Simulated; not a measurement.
# CsSbF6, r2SCAN: a self-consistent calculation at fixed positions

Program: an electronic-structure code (development build), plane waves with its own PAW datasets. The cell matches entry 1529843 of the Crystallography Open Database, at 1.030 times its volume per atom.

## Input

Lengths are in Å, energies in eV and positions fractional. Keys for the starting density, mixing and convergence are left out.

```yaml
crystal:
  lattice:
    - [3.99145012, 2.30446655, 2.78115801]
    - [-3.99145012, 2.30446655, 2.78115801]
    - [0.0, -4.6089331, 2.78115801]
  atoms:
    - { symbol: Cs, position: [0.5, 0.5, 0.5] }
    - { symbol: Sb, position: [0.0, 0.0, 0.0] }
    - { symbol: F, position: [0.1993, 0.2839, 0.9179] }
    - { symbol: F, position: [0.9179, 0.1993, 0.2839] }
    - { symbol: F, position: [0.2839, 0.9179, 0.1993] }
    - { symbol: F, position: [0.8007, 0.7161, 0.0821] }
    - { symbol: F, position: [0.0821, 0.8007, 0.7161] }
    - { symbol: F, position: [0.7161, 0.0821, 0.8007] }
kpoints:
  mp_grid: { grid: [4, 4, 4], shift: [0.0, 0.0, 0.0] }
magnetization:
  spin_polarized: false
scf:
  occupations: { method: fermi_dirac }
  lower_state_search: "off"
hamiltonian:
  pseudopotentials: { kind: paw }
  xc: r2scan
basis:
  ecutwfc: 500
```

## Result

- Free energy: -17048.5754 eV per cell, -2131.0719 eV per atom (its zero depends on the PAW datasets)
- Energy extrapolated to zero smearing: -17048.5754 eV per cell
- Valence electrons: 66
- k-points at the start of the run: 14
- Spin: not polarised

Electrons near each atom are the smooth valence density's integral over a sphere (radii in Å: Cs 1.40, Sb 1.40, F 0.96). The spheres may overlap, only waves up to 11 Å⁻¹ are summed, and the values aren't ionic charges.

| Atom | Electrons |
|---|---|
| Cs 1 | 6.68 |
| Sb 2 | 14.32 |
| F 3 | 6.77 |
| F 4 | 6.77 |
| F 5 | 6.77 |
| F 6 | 6.77 |
| F 7 | 6.77 |
| F 8 | 6.77 |

Long-wave Fourier components of the smooth valence density, as the integral over the cell of the density times exp(-iG·r), in electrons:

| h k l | d, Å | Re | Im |
|---|---|---|---|
| 1 0 0 | 5.323 | 18.5 | 0.00 |
| 0 0 1 | 5.323 | 18.5 | 0.00 |
| 0 1 0 | 5.323 | 18.5 | 0.00 |
| 1 -1 0 | 3.991 | 15.0 | 0.00 |
| 1 0 -1 | 3.991 | 15.0 | 0.00 |
| 0 1 -1 | 3.991 | 15.0 | 0.00 |
| 1 0 1 | 3.572 | 14.2 | 0.00 |
| 0 1 1 | 3.572 | 14.2 | 0.00 |
| 1 1 0 | 3.572 | 14.2 | 0.00 |
| 1 -1 1 | 3.193 | 12.2 | 0.00 |
| 1 -1 -1 | 3.193 | 12.2 | 0.00 |
| 1 1 -1 | 3.193 | 12.2 | 0.00 |
| 1 1 1 | 2.781 | -20.1 | 0.00 |
| 2 0 0 | 2.662 | -2.17 | 0.00 |

This state isn't known to be the ground state.
